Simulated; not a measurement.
# Rh4Ge4, PBE +U with spin-orbit coupling: a self-consistent calculation at fixed positions

Program: an electronic-structure code (development build), plane waves with its own PAW datasets. The cell is a known structure type with other elements put in, then strained and with its atoms displaced. It was generated, and needn't be a real material.

## Input

Lengths are in Å, energies in eV and positions fractional. Keys for the starting density, mixing and convergence are left out.

```yaml
crystal:
  lattice:
    - [6.026593, -0.089581, -0.021633]
    - [-0.084343, 5.594847, -0.132122]
    - [-0.013151, -0.085308, 3.604315]
  atoms:
    - { symbol: Rh, position: [0.150021, 0.021705, 0.325329], spin: 1, spin_axis: [-0.00365, -0.02366, 0.99971] }
    - { symbol: Rh, position: [0.845063, 0.990211, 0.767753], spin: 1, spin_axis: [-0.00365, -0.02366, 0.99971] }
    - { symbol: Rh, position: [0.666257, 0.480427, 0.693781], spin: 1, spin_axis: [-0.00365, -0.02366, 0.99971] }
    - { symbol: Rh, position: [0.347417, 0.49407, 0.255542], spin: 1, spin_axis: [-0.00365, -0.02366, 0.99971] }
    - { symbol: Ge, position: [0.603537, 0.203061, 0.242695] }
    - { symbol: Ge, position: [0.382345, 0.761506, 0.69518] }
    - { symbol: Ge, position: [0.128869, 0.303938, 0.693639] }
    - { symbol: Ge, position: [0.885679, 0.713274, 0.280838] }
kpoints:
  mp_grid: { grid: [3, 3, 5], shift: [0.5, 0.0, 0.5] }
magnetization:
  noncollinear: true
  spin_orbit: true
scf:
  occupations: { method: fermi_dirac }
hamiltonian:
  pseudopotentials: { kind: paw_fr }
  xc: pbe
  hubbard:
    sites: [{ species: Rh, l: d, u_eff: 2.04 }]
    projectors: all-electron-ortho-atomic
basis:
  ecutwfc: 420
```

## Result

- Free energy: -42792.5979 eV per cell, -5349.0747 eV per atom (its zero depends on the PAW datasets)
- Energy extrapolated to zero smearing: -42792.5279 eV per cell
- Valence electrons: 124
- k-points at the start of the run: 45
- Spin: spinor wavefunctions, with every site's spin moment under 0.01 μB

Electrons near each atom are the smooth valence density's integral over a sphere (radii in Å: Rh 1.40, Ge 1.40). The spheres may overlap, only waves up to 11 Å⁻¹ are summed, and the values aren't ionic charges.

| Atom | Electrons |
|---|---|
| Rh 1 | 17.00 |
| Rh 2 | 16.70 |
| Rh 3 | 16.81 |
| Rh 4 | 17.03 |
| Ge 5 | 13.44 |
| Ge 6 | 13.48 |
| Ge 7 | 13.84 |
| Ge 8 | 13.40 |

Eigenvalues of the Hubbard occupation matrices (spin and orbital together):

- Rh 1 4d: 0.80 0.80 0.84 0.84 0.85 0.85 0.87 0.87 0.91 0.91
- Rh 2 4d: 0.77 0.77 0.84 0.84 0.85 0.85 0.88 0.88 0.90 0.90
- Rh 3 4d: 0.78 0.78 0.83 0.83 0.85 0.85 0.88 0.88 0.91 0.91
- Rh 4 4d: 0.79 0.79 0.84 0.84 0.85 0.85 0.87 0.87 0.92 0.92

Long-wave Fourier components of the smooth valence density, as its integral over the cell times exp(-iG·r), in electrons:

| h k l | d, Å | Re | Im |
|---|---|---|---|
| 1 0 0 | 6.024 | -0.04 | -0.71 |
| 0 1 0 | 5.588 | -2.47 | -2.61 |
| 1 -1 0 | 4.160 | 23.7 | 0.53 |
| 1 1 0 | 4.037 | 19.5 | 3.87 |
| 0 0 1 | 3.601 | -17.8 | -0.55 |
| 1 0 -1 | 3.102 | 8.13 | 4.26 |
| 0 1 -1 | 3.095 | 3.60 | -0.09 |
| 1 0 1 | 3.080 | -11.6 | 7.49 |
| 2 0 0 | 3.012 | -12.0 | 0.75 |
| 0 1 1 | 2.964 | 0.19 | -2.09 |
| 0 2 0 | 2.794 | 7.36 | -0.39 |
| 1 -1 1 | 2.764 | -29.1 | 1.92 |
| 1 1 -1 | 2.742 | -24.9 | 7.86 |
| 2 -1 0 | 2.686 | 39.2 | -2.87 |

This state isn't known to be the ground state.
